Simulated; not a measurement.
# O2Se4, PBE: a self-consistent calculation at fixed positions

Program: an electronic-structure code (development build), plane waves with its own PAW datasets. The cell is a known structure type with other elements put in, at an estimated volume. It was generated, and needn't be a real material.

## Input

Lengths are in Å, energies in eV and positions fractional. Keys for the starting density, mixing and convergence are left out.

```yaml
crystal:
  lattice:
    - [3.0578, 2.742103, 0.0]
    - [3.0578, -2.742103, 0.0]
    - [0.0, 0.0, -8.461663]
  atoms:
    - { symbol: O, position: [0.0, 0.0, 0.0] }
    - { symbol: O, position: [0.5, 0.5, 0.5] }
    - { symbol: Se, position: [0.2237, 0.7763, 0.8732] }
    - { symbol: Se, position: [0.2763, 0.7237, 0.3732] }
    - { symbol: Se, position: [0.7763, 0.2237, 0.1268] }
    - { symbol: Se, position: [0.7237, 0.2763, 0.6268] }
kpoints:
  mp_grid: { grid: [5, 5, 2], shift: [0.0, 0.0, 0.5] }
magnetization:
  spin_polarized: false
scf:
  occupations: { method: fermi_dirac }
  lower_state_search: "off"
hamiltonian:
  pseudopotentials: { kind: paw }
  xc: pbe
basis:
  ecutwfc: 420
```

## Result

- Free energy: -23002.1746 eV per cell, -3833.6958 eV per atom (its zero depends on the PAW datasets)
- Energy extrapolated to zero smearing: -23002.0982 eV per cell
- Valence electrons: 76
- k-points at the start of the run: 9
- Spin: not polarised

Electrons near each atom are the smooth valence density's integral over a sphere (radii in Å: O 0.95, Se 1.40). The spheres may overlap, only waves up to 11 Å⁻¹ are summed, and the values aren't ionic charges.

| Atom | Electrons |
|---|---|
| O 1 | 6.01 |
| O 2 | 6.01 |
| Se 3 | 15.60 |
| Se 4 | 15.60 |
| Se 5 | 15.60 |
| Se 6 | 15.60 |

Long-wave Fourier components of the smooth valence density, as its integral over the cell times exp(-iG·r), in electrons:

| h k l | d, Å | Re | Im |
|---|---|---|---|
| 0 0 2 | 4.231 | 8.94 | 0.00 |
| 0 1 1 | 3.677 | 15.0 | 0.00 |
| 0 1 -1 | 3.677 | 15.0 | 0.00 |
| 1 0 1 | 3.677 | 15.0 | 0.00 |
| 1 0 -1 | 3.677 | 15.0 | 0.00 |
| 1 1 0 | 3.058 | 52.0 | 0.00 |
| 0 1 2 | 2.938 | -41.9 | 0.00 |
| 0 1 -2 | 2.938 | 41.9 | 0.00 |
| 1 0 2 | 2.938 | 41.9 | 0.00 |
| 1 0 -2 | 2.938 | -41.9 | 0.00 |
| 1 -1 0 | 2.742 | -30.3 | 0.00 |
| 1 -1 1 | 2.609 | 9.38 | 0.00 |
| 1 -1 -1 | 2.609 | -9.38 | 0.00 |
| 1 1 2 | 2.478 | 6.84 | 0.00 |

This state isn't known to be the ground state.
